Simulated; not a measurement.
# Nd2Pd2P2, r2SCAN +U: a self-consistent calculation at fixed positions

Program: an electronic-structure code (development build), plane waves with its own PAW datasets. The cell matches entry 8103183 of the Crystallography Open Database, at 0.999 times its volume per atom.

## Input

Lengths are in Å, energies in eV and positions fractional. Keys for the starting density, mixing and convergence are left out.

```yaml
crystal:
  lattice:
    - [4.20476496, 0.0, 0.0]
    - [-2.10238248, 3.64143043, 0.0]
    - [0.0, 0.0, 7.6507528]
  atoms:
    - { symbol: Nd, position: [0.0, 0.0, 0.5], spin: 3.0 }
    - { symbol: Nd, position: [0.0, 0.0, 0.0], spin: 3.0 }
    - { symbol: Pd, position: [0.6667, 0.3333, 0.75], spin: 1.0 }
    - { symbol: Pd, position: [0.3334, 0.6667, 0.25], spin: 1.0 }
    - { symbol: P, position: [0.3333, 0.6667, 0.75] }
    - { symbol: P, position: [0.6666, 0.3333, 0.25] }
kpoints:
  mp_grid: { grid: [5, 5, 3], shift: [0.0, 0.0, 0.0] }
magnetization:
  spin_polarized: true
scf:
  occupations: { method: fermi_dirac }
hamiltonian:
  pseudopotentials: { kind: paw }
  xc: r2scan
  hubbard:
    projectors: all-electron-ortho-atomic
    sites: [{ species: Nd, l: f, u_eff: 2.2 }]
total_charge: -2
basis:
  ecutwfc: 500
```

## Result

- Free energy: -30157.1964 eV per cell, -5026.1994 eV per atom (its zero depends on the PAW datasets)
- Energy extrapolated to zero smearing: -30157.1114 eV per cell
- Valence electrons: 76
- k-points at the start of the run: 38 (the crystal's symmetry wasn't imposed)
- Spin: collinear
- Total spin moment of the cell: about 7.9 μB

Electrons near each atom are the smooth valence density's integral over a sphere (radii in Å: Nd 1.40, Pd 1.40, P 1.39). The spheres may overlap, only waves up to 11 Å⁻¹ are summed, and the values aren't ionic charges. The spin moments are the program's own, from other spheres that don't overlap.

| Atom | Electrons | Spin moment, μB |
|---|---|---|
| Nd 1 | 11.81 | 3.54 |
| Nd 2 | 11.81 | 3.54 |
| Pd 3 | 17.79 | 0.02 |
| Pd 4 | 17.79 | 0.02 |
| P 5 | 5.00 | -0.04 |
| P 6 | 5.00 | -0.04 |

Long-wave Fourier components of the smooth valence density, as its integral over the cell times exp(-iG·r), in electrons:

| h k l | d, Å | Re | Im |
|---|---|---|---|
| 0 0 2 | 3.825 | -15.7 | 0.00 |
| 1 0 0 | 3.641 | 0.38 | 0.00 |
| 1 -1 0 | 3.641 | 0.38 | 0.00 |
| 0 1 0 | 3.641 | 0.38 | 0.00 |
| 1 0 1 | 3.288 | -17.9 | 0.01 |
| 1 0 -1 | 3.288 | 17.9 | -0.01 |
| 1 -1 1 | 3.288 | 17.9 | -0.01 |
| 1 -1 -1 | 3.288 | -17.9 | 0.01 |
| 0 1 1 | 3.288 | 17.9 | 0.00 |
| 0 1 -1 | 3.288 | -17.9 | 0.00 |
| 1 0 2 | 2.638 | 22.8 | 0.00 |
| 1 0 -2 | 2.638 | 22.8 | 0.00 |
| 1 -1 2 | 2.638 | 22.8 | 0.00 |
| 1 -1 -2 | 2.638 | 22.8 | 0.00 |

This state isn't known to be the ground state. An open f shell has many self-consistent states, and a run often ends in a higher one.
